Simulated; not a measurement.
# SrMnC2O6, PBE +U: a self-consistent calculation at fixed positions

Program: an electronic-structure code (development build), plane waves with its own PAW datasets. The cell is a crystal's, with a point defect. It was generated, and needn't be a real material. It carries a charge of -1 e.

## Input

Lengths are in Å, energies in eV and positions fractional. Keys for the starting density, mixing and convergence are left out.

```yaml
crystal:
  lattice:
    - [5.22428, -0.01491, -0.082558]
    - [-2.625053, 4.373352, -0.074073]
    - [-2.70662, 1.317267, 5.726342]
  atoms:
    - { symbol: Sr, position: [0.987907, 0.991367, 0.003271] }
    - { symbol: Mn, position: [0.474823, 0.493035, 0.484917], spin: 4.5 }
    - { symbol: C, position: [0.266261, 0.758009, 0.769093] }
    - { symbol: C, position: [0.744499, 0.248834, 0.243202] }
    - { symbol: O, position: [0.487045, 0.739621, 0.741363] }
    - { symbol: O, position: [0.261824, 0.02144, 0.759894] }
    - { symbol: O, position: [0.977006, 0.479592, 0.754409] }
    - { symbol: O, position: [0.473433, 0.243931, 0.248391] }
    - { symbol: O, position: [0.761957, 0.978312, 0.248779] }
    - { symbol: O, position: [0.038738, 0.530448, 0.25086] }
kpoints:
  mp_grid: { grid: [4, 4, 3], shift: [0.0, 0.0, 0.5] }
magnetization:
  spin_polarized: true
scf:
  occupations: { method: cold, width: 0.1391 }
hamiltonian:
  pseudopotentials: { kind: paw }
  xc: pbe
  hubbard:
    projectors: all-electron-ortho-atomic
    sites: [{ species: Mn, l: d, u_eff: 4.1 }]
    double_counting: amf
total_charge: -1
basis:
  ecutwfc: 420
```

## Result

- Free energy: -11344.4200 eV per cell, -1134.4420 eV per atom (its zero depends on the PAW datasets)
- Energy extrapolated to zero smearing: -11344.4200 eV per cell
- Valence electrons: 70
- k-points at the start of the run: 26
- Spin: collinear
- Total spin moment of the cell: about 0.0 μB

Electrons near each atom are the smooth valence density's integral over a sphere (radii in Å: Sr 1.40, Mn 1.40, C 1.06, O 0.95). The spheres may overlap, only waves up to 11 Å⁻¹ are summed, and the values aren't ionic charges. The spin moments are the program's own, from other spheres that don't overlap.

| Atom | Electrons | Spin moment, μB |
|---|---|---|
| Sr 1 | 8.29 | 0.00 |
| Mn 2 | 14.04 | 0.03 |
| C 3 | 5.31 | -0.01 |
| C 4 | 4.60 | -0.01 |
| O 5 | 5.95 | 0.00 |
| O 6 | 5.88 | 0.00 |
| O 7 | 5.78 | 0.00 |
| O 8 | 5.79 | 0.00 |
| O 9 | 5.79 | 0.00 |
| O 10 | 5.76 | 0.01 |

Eigenvalues of the Hubbard occupation matrices (spin up; spin down):

- Mn 2 3d: 0.03 0.03 0.94 0.99 0.99; 0.02 0.03 0.94 0.96 0.97

Long-wave Fourier components of the smooth valence density, as the integral over the cell of the density times exp(-iG·r), in electrons:

| h k l | d, Å | Re | Im |
|---|---|---|---|
| 0 0 1 | 5.715 | -4.80 | -1.40 |
| 1 -1 -1 | 4.348 | -6.40 | 0.98 |
| 0 1 0 | 4.280 | -5.77 | 0.13 |
| 1 0 0 | 4.267 | -6.09 | -3.25 |
| 1 0 -1 | 4.052 | 5.51 | 1.80 |
| 1 -1 0 | 3.980 | 4.56 | 1.68 |
| 0 1 1 | 3.808 | 5.84 | 1.12 |
| 0 1 -1 | 3.140 | 26.5 | 0.07 |
| 1 -1 -2 | 3.103 | 25.9 | -0.09 |
| 1 0 1 | 3.013 | 25.9 | 1.80 |
| 0 0 2 | 2.858 | -15.2 | 2.26 |
| 1 0 -2 | 2.794 | -6.59 | 1.48 |
| 1 -1 1 | 2.726 | -5.82 | -3.80 |
| 0 1 2 | 2.630 | -5.54 | -2.21 |

This state isn't known to be the ground state.
